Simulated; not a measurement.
# Ca12As12, a composed functional: a self-consistent calculation at fixed positions

Program: an electronic-structure code (development build), plane waves with its own PAW datasets. The cell is a slab in vacuum. It was generated, and needn't be a real material.

## Input

Lengths are in Å, energies in eV and positions fractional. Keys for the starting density, mixing and convergence are left out.

```yaml
crystal:
  lattice:
    - [14.004908, 0.0, 0.0]
    - [0.13336, 6.054374, 0.0]
    - [0.0, 0.0, 19.357379]
  atoms:
    - { symbol: Ca, position: [0.751854, 0.516703, 0.096329] }
    - { symbol: Ca, position: [0.262297, 0.465289, 0.311867] }
    - { symbol: Ca, position: [0.08119, 0.473869, 0.122957] }
    - { symbol: Ca, position: [0.564514, 0.506243, 0.316892] }
    - { symbol: Ca, position: [0.394211, 0.512471, 0.098868] }
    - { symbol: Ca, position: [0.905311, 0.521609, 0.308402] }
    - { symbol: As, position: [0.589341, 0.285061, 0.187273] }
    - { symbol: As, position: [0.092331, 0.292038, 0.366976] }
    - { symbol: As, position: [0.584435, 0.752745, 0.16975] }
    - { symbol: As, position: [0.072784, 0.717945, 0.392681] }
    - { symbol: As, position: [0.229359, 0.204761, 0.173618] }
    - { symbol: As, position: [0.752243, 0.221761, 0.382841] }
    - { symbol: As, position: [0.233899, 0.811587, 0.172755] }
    - { symbol: As, position: [0.711458, 0.791672, 0.381126] }
    - { symbol: As, position: [0.919342, 0.223192, 0.174995] }
    - { symbol: As, position: [0.407608, 0.16939, 0.378954] }
    - { symbol: As, position: [0.910541, 0.805947, 0.162232] }
    - { symbol: As, position: [0.425381, 0.763373, 0.368001] }
    - { symbol: Ca, position: [0.925195, 0.998879, 0.024791] }
    - { symbol: Ca, position: [0.425305, 0.999418, 0.243059] }
    - { symbol: Ca, position: [0.579545, 0.981812, 0.040081] }
    - { symbol: Ca, position: [0.077343, 0.005505, 0.246842] }
    - { symbol: Ca, position: [0.22499, 0.02238, 0.036846] }
    - { symbol: Ca, position: [0.72459, 0.00229, 0.229844] }
kpoints:
  mp_grid: { grid: [2, 3, 1], shift: [0.5, 0.0, 0.0] }
magnetization:
  spin_polarized: false
scf:
  occupations: { method: fermi_dirac }
  lower_state_search: "off"
hamiltonian:
  pseudopotentials: { kind: paw }
  xc:
    exchange: { pbe: { weight: 1.0, kappa: 0.967, mu: 0.1584 } }
    correlation: pbesol
basis:
  ecutwfc: 420
```

## Result

- Free energy: -79653.3487 eV per cell, -3318.8895 eV per atom (its zero depends on the PAW datasets)
- Energy extrapolated to zero smearing: -79653.0554 eV per cell
- Valence electrons: 300
- k-points at the start of the run: 3
- Spin: not polarised

Electrons near each atom are the smooth valence density's integral over a sphere (radii in Å: Ca 1.40, As 1.40). The spheres may overlap, only waves up to 11 Å⁻¹ are summed, and the values aren't ionic charges.

| Atom | Electrons |
|---|---|
| Ca 1 | 8.33 |
| Ca 2 | 8.40 |
| Ca 3 | 8.41 |
| Ca 4 | 8.49 |
| Ca 5 | 8.27 |
| Ca 6 | 8.34 |
| As 7 | 14.00 |
| As 8 | 13.87 |
| As 9 | 14.03 |
| As 10 | 13.72 |
| As 11 | 14.21 |
| As 12 | 13.71 |
| As 13 | 14.14 |
| As 14 | 13.73 |
| As 15 | 14.05 |
| As 16 | 13.90 |
| As 17 | 14.04 |
| As 18 | 13.99 |
| Ca 19 | 8.31 |
| Ca 20 | 8.49 |
| Ca 21 | 8.31 |
| Ca 22 | 8.50 |
| Ca 23 | 8.37 |
| Ca 24 | 8.52 |

Long-wave Fourier components of the smooth valence density, as the integral over the cell of the density times exp(-iG·r), in electrons:

| h k l | d, Å | Re | Im |
|---|---|---|---|
| 0 0 1 | 19.357 | 18.9 | -221 |
| 1 0 0 | 14.002 | -0.36 | -0.55 |
| 1 0 1 | 11.345 | 5.55 | 2.49 |
| 1 0 -1 | 11.345 | 8.33 | -2.21 |
| 0 0 2 | 9.679 | -60.8 | -7.01 |
| 1 0 2 | 7.962 | 5.05 | -7.14 |
| 1 0 -2 | 7.962 | 3.27 | 11.8 |
| 2 0 0 | 7.001 | 2.60 | -14.1 |
| 2 0 1 | 6.583 | -14.1 | -1.70 |
| 2 0 -1 | 6.583 | 8.54 | 3.72 |
| 0 0 3 | 6.452 | 0.76 | -53.3 |
| 0 1 0 | 6.054 | 20.8 | 0.02 |
| 1 0 3 | 5.860 | -8.51 | -5.32 |
| 1 0 -3 | 5.860 | -10.9 | -0.89 |

This state isn't known to be the ground state.
